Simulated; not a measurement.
# Tl3Pd3Gd3, PBE +U: a self-consistent calculation at fixed positions

Program: an electronic-structure code (development build), plane waves with its own PAW datasets. The cell is strained, with displaced atoms. It was generated, and needn't be a real material.

## Input

Lengths are in Å, energies in eV and positions fractional. Keys for the starting density, mixing and convergence are left out.

```yaml
crystal:
  lattice:
    - [4.018655, 6.760052, -0.068646]
    - [-4.013413, 6.757026, -0.089254]
    - [0.010102, -0.04469, 3.909047]
  atoms:
    - { symbol: Tl, position: [0.234418, 0.754047, 0.023138] }
    - { symbol: Tl, position: [0.751164, 0.007638, 0.005167] }
    - { symbol: Tl, position: [0.985491, 0.253372, 0.990442] }
    - { symbol: Pd, position: [0.987127, 0.000652, 0.50044], spin: 1.0 }
    - { symbol: Pd, position: [0.323727, 0.330173, 0.004981], spin: -1.0 }
    - { symbol: Pd, position: [0.676216, 0.657598, 0.990954], spin: 1.0 }
    - { symbol: Gd, position: [0.588999, 0.394472, 0.483244], spin: -7.0 }
    - { symbol: Gd, position: [0.404749, 0.022368, 0.490759], spin: 7.0 }
    - { symbol: Gd, position: [0.006507, 0.580228, 0.50135], spin: -7.0 }
kpoints:
  mp_grid: { grid: [3, 3, 5], shift: [0.0, 0.5, 0.5] }
magnetization:
  spin_polarized: true
scf:
  occupations: { method: fermi_dirac }
hamiltonian:
  pseudopotentials: { kind: paw }
  xc: pbe
  hubbard:
    projectors: all-electron-ortho-atomic
    sites: [{ species: Pd, l: d, u_eff: 3.78 }]
basis:
  ecutwfc: 420
```

## Result

- Free energy: -83249.9130 eV per cell, -9249.9903 eV per atom (its zero depends on the PAW datasets)
- Energy extrapolated to zero smearing: -83249.7790 eV per cell
- Valence electrons: 147
- k-points at the start of the run: 23
- Spin: collinear
- Total spin moment of the cell: about -7.2 μB

Electrons near each atom are the smooth valence density's integral over a sphere (radii in Å: Tl 1.40, Pd 1.40, Gd 1.40). The spheres may overlap, only waves up to 11 Å⁻¹ are summed, and the values aren't ionic charges. The spin moments are the program's own, from other spheres that don't overlap.

| Atom | Electrons | Spin moment, μB |
|---|---|---|
| Tl 1 | 11.37 | 0.00 |
| Tl 2 | 11.44 | -0.01 |
| Tl 3 | 11.42 | 0.00 |
| Pd 4 | 17.52 | -0.01 |
| Pd 5 | 17.41 | 0.00 |
| Pd 6 | 17.30 | 0.00 |
| Gd 7 | 15.64 | -6.92 |
| Gd 8 | 15.64 | 6.90 |
| Gd 9 | 15.65 | -6.93 |

Long-wave Fourier components of the smooth valence density, as its integral over the cell times exp(-iG·r), in electrons:

| h k l | d, Å | Re | Im |
|---|---|---|---|
| 1 0 0 | 6.907 | 3.53 | 1.26 |
| 0 1 0 | 6.902 | 0.21 | -5.58 |
| 1 1 0 | 6.757 | -0.47 | 4.24 |
| 1 -1 0 | 4.016 | 15.3 | -9.46 |
| 2 1 0 | 3.930 | 20.0 | 9.92 |
| 1 2 0 | 3.928 | 18.6 | -3.30 |
| 0 0 1 | 3.908 | 2.48 | -2.59 |
| 2 0 0 | 3.454 | 10.1 | 1.50 |
| 0 2 0 | 3.451 | 13.0 | -2.84 |
| 0 1 -1 | 3.425 | -10.4 | 2.46 |
| 1 1 -1 | 3.417 | -10.7 | -1.12 |
| 1 0 -1 | 3.412 | -6.40 | -1.26 |
| 1 0 1 | 3.391 | -9.73 | 2.56 |
| 2 2 0 | 3.379 | 17.4 | 3.28 |

This state isn't known to be the ground state.
